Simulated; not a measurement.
# Cl8Ge4O4, PBE: a self-consistent calculation at fixed positions

Program: an electronic-structure code (development build), plane waves with its own PAW datasets. The cell is a known structure type with other elements put in, at an estimated volume. It was generated, and needn't be a real material.

## Input

Lengths are in Å, energies in eV and positions fractional. Keys for the starting density, mixing and convergence are left out.

```yaml
crystal:
  lattice:
    - [5.991476, 0.0, 0.0]
    - [2.411674, 7.733501, 0.0]
    - [1.252551, 1.471658, 7.937043]
  atoms:
    - { symbol: Cl, position: [0.43066, 0.71593, 0.10029] }
    - { symbol: Cl, position: [0.56934, 0.28407, 0.89971] }
    - { symbol: Cl, position: [0.87425, 0.87701, 0.2133] }
    - { symbol: Cl, position: [0.12575, 0.12299, 0.7867] }
    - { symbol: Ge, position: [0.10898, 0.68544, 0.10997] }
    - { symbol: Ge, position: [0.89102, 0.31456, 0.89003] }
    - { symbol: Cl, position: [0.28644, 0.11746, 0.32896] }
    - { symbol: Cl, position: [0.71356, 0.88254, 0.67104] }
    - { symbol: Cl, position: [0.74308, 0.33492, 0.42029] }
    - { symbol: Cl, position: [0.25692, 0.66508, 0.57971] }
    - { symbol: Ge, position: [0.02172, 0.32315, 0.24929] }
    - { symbol: Ge, position: [0.97828, 0.67685, 0.75071] }
    - { symbol: O, position: [0.1017, 0.499, 0.2232] }
    - { symbol: O, position: [0.8983, 0.501, 0.7768] }
    - { symbol: O, position: [0.0475, 0.6963, 0.9248] }
    - { symbol: O, position: [0.9525, 0.3037, 0.0752] }
kpoints:
  mp_grid: { grid: [3, 3, 3], shift: [0.0, 0.0, 0.5] }
magnetization:
  spin_polarized: false
scf:
  occupations: { method: gaussian, width: 0.1511 }
  lower_state_search: "off"
hamiltonian:
  pseudopotentials: { kind: paw }
  xc: pbe
basis:
  ecutwfc: 420
```

## Result

- Free energy: -28088.4182 eV per cell, -1755.5261 eV per atom (its zero depends on the PAW datasets)
- Energy extrapolated to zero smearing: -28088.4182 eV per cell
- Valence electrons: 136
- k-points at the start of the run: 14
- Spin: not polarised

Electrons near each atom are the smooth valence density's integral over a sphere (radii in Å: Cl 1.28, Ge 1.40, O 0.95). The spheres may overlap, only waves up to 11 Å⁻¹ are summed, and the values aren't ionic charges.

| Atom | Electrons |
|---|---|
| Cl 1 | 6.39 |
| Cl 2 | 6.39 |
| Cl 3 | 6.38 |
| Cl 4 | 6.38 |
| Ge 5 | 15.90 |
| Ge 6 | 15.90 |
| Cl 7 | 6.38 |
| Cl 8 | 6.38 |
| Cl 9 | 6.39 |
| Cl 10 | 6.39 |
| Ge 11 | 15.92 |
| Ge 12 | 15.92 |
| O 13 | 6.14 |
| O 14 | 6.14 |
| O 15 | 6.16 |
| O 16 | 6.16 |

Long-wave Fourier components of the smooth valence density, as its integral over the cell times exp(-iG·r), in electrons:

| h k l | d, Å | Re | Im |
|---|---|---|---|
| 0 0 1 | 7.937 | 28.2 | 0.00 |
| 0 1 0 | 7.604 | -27.6 | 0.00 |
| 0 1 1 | 6.072 | -21.3 | 0.00 |
| 1 0 0 | 5.694 | 56.9 | 0.00 |
| 1 1 0 | 5.309 | -8.45 | 0.00 |
| 0 1 -1 | 5.050 | -1.82 | 0.00 |
| 1 1 1 | 4.932 | -1.74 | 0.00 |
| 1 0 1 | 4.850 | 3.10 | 0.00 |
| 1 0 -1 | 4.431 | 35.9 | 0.00 |
| 1 -1 0 | 4.056 | -36.5 | 0.00 |
| 1 1 -1 | 4.029 | 9.39 | 0.00 |
| 0 0 2 | 3.969 | -27.0 | 0.00 |
| 0 1 2 | 3.815 | 37.4 | 0.00 |
| 0 2 0 | 3.802 | -37.0 | 0.00 |

This state isn't known to be the ground state.
